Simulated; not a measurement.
# Sn2Zr2F12, PBE: a self-consistent calculation at fixed positions

Program: an electronic-structure code (development build), plane waves with its own PAW datasets. The cell matches entry 1567866 of the Crystallography Open Database, at 1.041 times its volume per atom.

## Input

Lengths are in Å, energies in eV and positions fractional. Keys for the starting density, mixing and convergence are left out.

```yaml
crystal:
  lattice:
    - [6.700234, 0.0, 0.0]
    - [0.0, 5.320443, 0.0]
    - [-2.909245, 0.0, 6.461598]
  atoms:
    - { symbol: Sn, position: [0.75, 0.031, 0.25] }
    - { symbol: Sn, position: [0.25, 0.969, 0.75] }
    - { symbol: Zr, position: [0.75, 0.48265, 0.75] }
    - { symbol: Zr, position: [0.25, 0.51735, 0.25] }
    - { symbol: F, position: [0.6795, 0.205, 0.9173] }
    - { symbol: F, position: [0.8205, 0.205, 0.5827] }
    - { symbol: F, position: [0.3205, 0.795, 0.0827] }
    - { symbol: F, position: [0.1795, 0.795, 0.4173] }
    - { symbol: F, position: [0.9184, 0.6849, 0.0332] }
    - { symbol: F, position: [0.5816, 0.6849, 0.4668] }
    - { symbol: F, position: [0.0816, 0.3151, 0.9668] }
    - { symbol: F, position: [0.4184, 0.3151, 0.5332] }
    - { symbol: F, position: [0.5101, 0.6842, 0.8082] }
    - { symbol: F, position: [0.9899, 0.6842, 0.6918] }
    - { symbol: F, position: [0.4899, 0.3158, 0.1918] }
    - { symbol: F, position: [0.0101, 0.3158, 0.3082] }
kpoints:
  mp_grid: { grid: [3, 4, 3], shift: [0.0, 0.5, 0.5] }
magnetization:
  spin_polarized: false
scf:
  occupations: { method: fermi_dirac }
  lower_state_search: "off"
hamiltonian:
  pseudopotentials: { kind: paw }
  xc: pbe
basis:
  ecutwfc: 420
```

## Result

- Free energy: -30133.9972 eV per cell, -1883.3748 eV per atom (its zero depends on the PAW datasets)
- Energy extrapolated to zero smearing: -30133.9972 eV per cell
- Valence electrons: 136
- k-points at the start of the run: 10
- Spin: not polarised

Electrons near each atom are the smooth valence density's integral over a sphere (radii in Å: Sn 1.40, Zr 1.40, F 0.96). The spheres may overlap, only waves up to 11 Å⁻¹ are summed, and the values aren't ionic charges.

| Atom | Electrons |
|---|---|
| Sn 1 | 11.92 |
| Sn 2 | 11.92 |
| Zr 3 | 10.07 |
| Zr 4 | 10.07 |
| F 5 | 6.72 |
| F 6 | 6.72 |
| F 7 | 6.72 |
| F 8 | 6.72 |
| F 9 | 6.73 |
| F 10 | 6.73 |
| F 11 | 6.73 |
| F 12 | 6.73 |
| F 13 | 6.73 |
| F 14 | 6.73 |
| F 15 | 6.73 |
| F 16 | 6.73 |

Long-wave Fourier components of the smooth valence density, as its integral over the cell times exp(-iG·r), in electrons:

| h k l | d, Å | Re | Im |
|---|---|---|---|
| 1 0 -1 | 5.779 | 9.50 | 0.00 |
| 0 1 0 | 5.320 | -9.41 | 0.00 |
| 0 1 1 | 4.107 | -6.67 | 0.00 |
| 0 1 -1 | 4.107 | 6.67 | 0.00 |
| 1 1 0 | 4.012 | 14.1 | 0.00 |
| 1 -1 0 | 4.012 | -14.1 | 0.00 |
| 1 1 -1 | 3.914 | -37.3 | 0.00 |
| 1 -1 -1 | 3.914 | -37.3 | 0.00 |
| 1 0 1 | 3.739 | -2.02 | 0.00 |
| 0 0 2 | 3.231 | -14.0 | 0.00 |
| 1 1 1 | 3.059 | 18.1 | 0.00 |
| 1 -1 1 | 3.059 | 18.1 | 0.00 |
| 2 0 0 | 3.055 | -8.62 | 0.00 |
| 1 1 -2 | 2.932 | -15.1 | 0.00 |

This state isn't known to be the ground state.
